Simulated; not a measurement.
# O5Ca, PBE: a self-consistent calculation at fixed positions

Program: an electronic-structure code (development build), plane waves with its own PAW datasets. The system is an isolated atom, molecule or cluster in a periodic box.

## Input

Lengths are in Å, energies in eV and positions fractional. Keys for the starting density, mixing and convergence are left out.

```yaml
crystal:
  lattice:
    - [15.42485, 0.0, 0.0]
    - [0.0, 15.42485, 0.0]
    - [0.0, 0.0, 15.42485]
  atoms:
    - { symbol: O, position: [0.459836803, 0.371782214, 0.430790667] }
    - { symbol: O, position: [0.507085553, 0.522649087, 0.350933745] }
    - { symbol: Ca, position: [0.5, 0.5, 0.5] }
    - { symbol: O, position: [0.5, 0.642155685, 0.5] }
    - { symbol: O, position: [0.540163197, 0.371782214, 0.569209333] }
    - { symbol: O, position: [0.492914447, 0.522649087, 0.649066255] }
kpoints:
  mp_grid: { grid: [1, 1, 1], shift: [0.0, 0.0, 0.0] }
magnetization:
  spin_polarized: false
scf:
  occupations: { method: fermi_dirac }
  lower_state_search: "off"
hamiltonian:
  pseudopotentials: { kind: paw }
  xc: pbe
basis:
  ecutwfc: 420
```

## Result

- Free energy: -4632.1927 eV per cell, -772.0321 eV per atom (its zero depends on the PAW datasets)
- Energy extrapolated to zero smearing: -4631.8302 eV per cell
- Valence electrons: 40
- k-points at the start of the run: 1
- Spin: not polarised

Electrons near each atom are the smooth valence density's integral over a sphere (radii in Å: O 0.95, Ca 1.40). The spheres may overlap, only waves up to 11 Å⁻¹ are summed, and the values aren't ionic charges.

| Atom | Electrons |
|---|---|
| O 1 | 5.12 |
| O 2 | 5.14 |
| Ca 3 | 8.61 |
| O 4 | 5.18 |
| O 5 | 5.12 |
| O 6 | 5.14 |

Long-wave Fourier components of the smooth valence density, as its integral over the cell times exp(-iG·r), in electrons:

| h k l | d, Å | Re | Im |
|---|---|---|---|
| 0 0 1 | 15.425 | -33.2 | 0.00 |
| 0 1 0 | 15.425 | -33.2 | -2.26 |
| 1 0 0 | 15.425 | -39.0 | 0.00 |
| 0 1 1 | 10.907 | 27.0 | 2.12 |
| 0 1 -1 | 10.907 | 27.0 | 2.12 |
| 1 0 1 | 10.907 | 31.5 | 0.00 |
| 1 0 -1 | 10.907 | 33.2 | 0.00 |
| 1 1 0 | 10.907 | 32.4 | 1.96 |
| 1 -1 0 | 10.907 | 32.4 | -1.96 |
| 1 1 1 | 8.905 | -25.9 | -0.90 |
| 1 1 -1 | 8.905 | -26.8 | -2.79 |
| 1 -1 1 | 8.905 | -25.9 | 0.90 |
| 1 -1 -1 | 8.905 | -26.8 | 2.79 |
| 0 0 2 | 7.712 | 18.2 | 0.00 |

This state isn't known to be the ground state.
